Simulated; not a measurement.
# LuBi2O4Cl, a composed functional: a self-consistent calculation at fixed positions

Program: an electronic-structure code (development build), plane waves with its own PAW datasets. The cell is a known structure type with other elements put in, then strained and with its atoms displaced. It was generated, and needn't be a real material.

## Input

Lengths are in Å, energies in eV and positions fractional. Keys for the starting density, mixing and convergence are left out.

```yaml
crystal:
  lattice:
    - [3.893885, 0.034669, 0.00516]
    - [0.034669, 3.829241, -0.051437]
    - [0.012252, -0.122137, 9.042825]
  atoms:
    - { symbol: Lu, position: [0.018715, 0.998494, 0.99483] }
    - { symbol: Bi, position: [0.474927, 0.499937, 0.730791] }
    - { symbol: Bi, position: [0.5038, 0.484473, 0.270885] }
    - { symbol: O, position: [0.51019, 0.993123, 0.856294] }
    - { symbol: O, position: [0.001858, 0.484238, 0.852985] }
    - { symbol: O, position: [0.506205, 0.984787, 0.140574] }
    - { symbol: O, position: [0.992211, 0.508381, 0.14326] }
    - { symbol: Cl, position: [0.998526, 0.030378, 0.499852] }
kpoints:
  mp_grid: { grid: [5, 5, 2], shift: [0.0, 0.5, 0.0] }
magnetization:
  spin_polarized: false
scf:
  occupations: { method: fermi_dirac }
  lower_state_search: "off"
hamiltonian:
  pseudopotentials: { kind: paw }
  xc:
    exchange: { pbe: { weight: 1.0, kappa: 0.666, mu: 0.1701 } }
    correlation: pbe
basis:
  ecutwfc: 420
```

## Result

- Free energy: -42599.0886 eV per cell, -5324.8861 eV per atom (its zero depends on the PAW datasets)
- Energy extrapolated to zero smearing: -42599.0886 eV per cell
- Valence electrons: 86
- k-points at the start of the run: 26
- Spin: not polarised

Electrons near each atom are the smooth valence density's integral over a sphere (radii in Å: Lu 1.40, Bi 1.40, O 0.95, Cl 1.28). The spheres may overlap, only waves up to 11 Å⁻¹ are summed, and the values aren't ionic charges.

| Atom | Electrons |
|---|---|
| Lu 1 | 23.02 |
| Bi 2 | 12.76 |
| Bi 3 | 12.71 |
| O 4 | 5.70 |
| O 5 | 5.71 |
| O 6 | 5.67 |
| O 7 | 5.67 |
| Cl 8 | 6.16 |

Long-wave Fourier components of the smooth valence density, as its integral over the cell times exp(-iG·r), in electrons:

| h k l | d, Å | Re | Im |
|---|---|---|---|
| 0 0 1 | 9.040 | 28.2 | 0.92 |
| 0 0 2 | 4.520 | -0.04 | 1.43 |
| 1 0 0 | 3.893 | 4.72 | -2.82 |
| 0 1 0 | 3.828 | 4.70 | -1.18 |
| 1 0 1 | 3.580 | 18.4 | -0.95 |
| 1 0 -1 | 3.572 | 14.8 | -2.39 |
| 0 1 -1 | 3.559 | 17.2 | 0.86 |
| 0 1 1 | 3.491 | 16.9 | 1.97 |
| 0 0 3 | 3.013 | 3.07 | 1.04 |
| 0 1 -2 | 2.961 | 34.6 | -0.84 |
| 1 0 2 | 2.954 | 34.8 | -0.19 |
| 1 0 -2 | 2.946 | 34.8 | -2.04 |
| 0 1 2 | 2.883 | 35.9 | 1.18 |
| 1 1 0 | 2.755 | 16.4 | -1.19 |

This state isn't known to be the ground state.
